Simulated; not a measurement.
# Pd2Ga4Tm2, PBEsol: a self-consistent calculation at fixed positions

Program: an electronic-structure code (development build), plane waves with its own PAW datasets. The cell matches entry 1523730 of the Crystallography Open Database, at 0.968 times its volume per atom.

## Input

Lengths are in Å, energies in eV and positions fractional. Keys for the starting density, mixing and convergence are left out.

```yaml
crystal:
  lattice:
    - [2.1534695, 4.93557008, 0.0]
    - [2.1534695, -4.93557008, 0.0]
    - [0.0, 0.0, -6.50294372]
  atoms:
    - { symbol: Pd, position: [0.8001, 0.1999, 0.75] }
    - { symbol: Pd, position: [0.1999, 0.8001, 0.25] }
    - { symbol: Ga, position: [0.3695, 0.6305, 0.94] }
    - { symbol: Ga, position: [0.6305, 0.3695, 0.44] }
    - { symbol: Ga, position: [0.6305, 0.3695, 0.06] }
    - { symbol: Ga, position: [0.3695, 0.6305, 0.56] }
    - { symbol: Tm, position: [0.0888, 0.9112, 0.75] }
    - { symbol: Tm, position: [0.9112, 0.0888, 0.25] }
kpoints:
  mp_grid: { grid: [5, 5, 3], shift: [0.0, 0.0, 0.0] }
magnetization:
  spin_polarized: false
scf:
  occupations: { method: fermi_dirac }
  lower_state_search: "off"
hamiltonian:
  pseudopotentials: { kind: paw }
  xc: pbesol
basis:
  ecutwfc: 420
```

## Result

- Free energy: -54382.9275 eV per cell, -6797.8659 eV per atom (its zero depends on the PAW datasets)
- Energy extrapolated to zero smearing: -54382.5291 eV per cell
- Valence electrons: 134
- k-points at the start of the run: 18
- Spin: not polarised

Electrons near each atom are the smooth valence density's integral over a sphere (radii in Å: Pd 1.40, Ga 1.40, Tm 1.40). The spheres may overlap, only waves up to 11 Å⁻¹ are summed, and the values aren't ionic charges.

| Atom | Electrons |
|---|---|
| Pd 1 | 17.61 |
| Pd 2 | 17.61 |
| Ga 3 | 12.31 |
| Ga 4 | 12.31 |
| Ga 5 | 12.31 |
| Ga 6 | 12.31 |
| Tm 7 | 20.99 |
| Tm 8 | 20.99 |

Long-wave Fourier components of the smooth valence density, as its integral over the cell times exp(-iG·r), in electrons:

| h k l | d, Å | Re | Im |
|---|---|---|---|
| 1 -1 0 | 4.936 | -10.5 | 0.00 |
| 0 1 0 | 3.947 | 10.9 | 0.00 |
| 1 0 0 | 3.947 | 10.9 | 0.00 |
| 1 -1 1 | 3.932 | 0.89 | 0.00 |
| 1 -1 -1 | 3.932 | -0.89 | 0.00 |
| 0 1 1 | 3.374 | -4.04 | 0.00 |
| 0 1 -1 | 3.374 | 4.04 | 0.00 |
| 1 0 1 | 3.374 | 4.04 | 0.00 |
| 1 0 -1 | 3.374 | -4.04 | 0.00 |
| 0 0 2 | 3.252 | -30.1 | 0.00 |
| 1 -1 2 | 2.715 | 2.50 | 0.00 |
| 1 -1 -2 | 2.715 | 2.50 | 0.00 |
| 1 -2 0 | 2.615 | 6.36 | 0.00 |
| 2 -1 0 | 2.615 | 6.36 | 0.00 |

This state isn't known to be the ground state.
